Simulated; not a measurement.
# As8Sr6, r2SCAN: a self-consistent calculation at fixed positions

Program: an electronic-structure code (development build), plane waves with its own PAW datasets. The cell is strained, with displaced atoms. It was generated, and needn't be a real material.

## Input

Lengths are in Å, energies in eV and positions fractional. Keys for the starting density, mixing and convergence are left out.

```yaml
crystal:
  lattice:
    - [-7.44143, 0.022134, 3.108076]
    - [-0.076357, 0.103715, 6.026348]
    - [-0.002346, 8.903717, 3.168573]
  atoms:
    - { symbol: As, position: [0.785626, 0.913339, 0.966166] }
    - { symbol: As, position: [0.174458, 0.62679, 0.012531] }
    - { symbol: As, position: [0.63132, 0.972154, 0.495772] }
    - { symbol: As, position: [0.323233, 0.138546, 0.509948] }
    - { symbol: As, position: [0.315438, 0.500543, 0.78804] }
    - { symbol: As, position: [0.672172, 0.578804, 0.165745] }
    - { symbol: As, position: [0.166074, 0.977829, 0.327479] }
    - { symbol: As, position: [0.826736, 0.452215, 0.644098] }
    - { symbol: Sr, position: [0.001293, 0.250355, 0.981361] }
    - { symbol: Sr, position: [0.47672, 0.499741, 0.513832] }
    - { symbol: Sr, position: [0.480101, 0.198285, 0.151772] }
    - { symbol: Sr, position: [0.518379, 0.823, 0.828553] }
    - { symbol: Sr, position: [0.02038, 0.873726, 0.690477] }
    - { symbol: Sr, position: [0.963204, 0.607784, 0.303333] }
kpoints:
  mp_grid: { grid: [3, 4, 2], shift: [0.5, 0.0, 0.5] }
magnetization:
  spin_polarized: false
scf:
  occupations: { method: fermi_dirac }
  lower_state_search: "off"
hamiltonian:
  pseudopotentials: { kind: paw }
  xc: r2scan
basis:
  ecutwfc: 500
```

## Result

- Free energy: -60259.5408 eV per cell, -4304.2529 eV per atom (its zero depends on the PAW datasets)
- Energy extrapolated to zero smearing: -60259.5175 eV per cell
- Valence electrons: 180
- k-points at the start of the run: 12
- Spin: not polarised

Electrons near each atom are the smooth valence density's integral over a sphere (radii in Å: As 1.40, Sr 1.40). The spheres may overlap, only waves up to 11 Å⁻¹ are summed, and the values aren't ionic charges.

| Atom | Electrons |
|---|---|
| As 1 | 14.03 |
| As 2 | 14.15 |
| As 3 | 14.17 |
| As 4 | 14.14 |
| As 5 | 14.27 |
| As 6 | 14.05 |
| As 7 | 13.96 |
| As 8 | 14.00 |
| Sr 9 | 8.01 |
| Sr 10 | 8.13 |
| Sr 11 | 8.06 |
| Sr 12 | 8.07 |
| Sr 13 | 8.18 |
| Sr 14 | 8.04 |

Long-wave Fourier components of the smooth valence density, as the integral over the cell of the density times exp(-iG·r), in electrons:

| h k l | d, Å | Re | Im |
|---|---|---|---|
| 0 0 1 | 8.848 | -2.17 | 4.81 |
| 1 0 0 | 7.401 | -4.88 | -1.74 |
| 1 0 -1 | 5.701 | 13.3 | 5.91 |
| 1 0 1 | 5.653 | 15.1 | 3.79 |
| 1 1 1 | 5.410 | -2.03 | 24.4 |
| 0 1 1 | 5.331 | -17.7 | 6.26 |
| 1 1 0 | 5.319 | -12.8 | 7.00 |
| 0 1 0 | 5.225 | -3.36 | 14.7 |
| 0 0 2 | 4.424 | 17.8 | -5.44 |
| 1 1 2 | 4.133 | -29.5 | 22.4 |
| 0 1 2 | 4.107 | 13.9 | 16.1 |
| 1 1 -1 | 4.014 | 23.2 | 13.0 |
| 0 1 -1 | 3.965 | -15.3 | 26.1 |
| 1 0 -2 | 3.812 | -27.9 | -0.82 |

This state isn't known to be the ground state.
